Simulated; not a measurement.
# Ta2CH2, r2SCAN: a self-consistent calculation at fixed positions

Program: an electronic-structure code (development build), plane waves with its own PAW datasets. The cell is a known structure type with other elements put in, at an estimated volume. It was generated, and needn't be a real material.

## Input

Lengths are in Å, energies in eV and positions fractional. Keys for the starting density, mixing and convergence are left out.

```yaml
crystal:
  lattice:
    - [-2.922754, 0.0, 1.890739]
    - [2.922754, 0.0, 1.890739]
    - [0.0, 5.180976, 1.890739]
  atoms:
    - { symbol: Ta, position: [0.10695, 0.10695, 0.27046] }
    - { symbol: Ta, position: [0.37741, 0.37741, 0.72954] }
    - { symbol: C, position: [0.99674, 0.99674, 0.0] }
    - { symbol: H, position: [0.76458, 0.98842, 0.0] }
    - { symbol: H, position: [0.98842, 0.76458, 0.0] }
kpoints:
  mp_grid: { grid: [6, 6, 4], shift: [0.5, 0.5, 0.0] }
magnetization:
  spin_polarized: false
scf:
  occupations: { method: fermi_dirac }
  lower_state_search: "off"
hamiltonian:
  pseudopotentials: { kind: paw }
  xc: r2scan
basis:
  ecutwfc: 500
```

## Result

- Free energy: -20156.5436 eV per cell, -4031.3087 eV per atom (its zero depends on the PAW datasets)
- Energy extrapolated to zero smearing: -20156.5016 eV per cell
- Valence electrons: 32
- k-points at the start of the run: 45
- Spin: not polarised

Electrons near each atom are the smooth valence density's integral over a sphere (radii in Å: Ta 1.40, C 1.06, H 0.66). The spheres may overlap, only waves up to 11 Å⁻¹ are summed, and the values aren't ionic charges.

| Atom | Electrons |
|---|---|
| Ta 1 | 11.73 |
| Ta 2 | 11.73 |
| C 3 | 6.15 |
| H 4 | 1.36 |
| H 5 | 1.36 |

Long-wave Fourier components of the smooth valence density, as its integral over the cell times exp(-iG·r), in electrons:

| h k l | d, Å | Re | Im |
|---|---|---|---|
| 0 0 1 | 5.181 | 2.40 | 0.00 |
| 0 1 0 | 3.036 | 3.80 | -8.05 |
| 0 1 1 | 3.036 | 3.80 | -8.05 |
| 1 0 0 | 3.036 | 3.80 | -8.05 |
| 1 0 1 | 3.036 | 3.80 | -8.05 |
| 1 -1 0 | 2.923 | 15.6 | 0.00 |
| 0 0 2 | 2.591 | -6.98 | 0.00 |
| 1 -1 1 | 2.546 | 1.24 | 0.00 |
| 1 -1 -1 | 2.546 | 1.24 | 0.00 |
| 0 1 2 | 2.337 | 2.16 | 8.12 |
| 0 1 -1 | 2.337 | 2.16 | 8.12 |
| 1 0 2 | 2.337 | 2.16 | 8.12 |
| 1 0 -1 | 2.337 | 2.16 | 8.12 |
| 1 -1 2 | 1.939 | -4.64 | 0.00 |

This state isn't known to be the ground state.
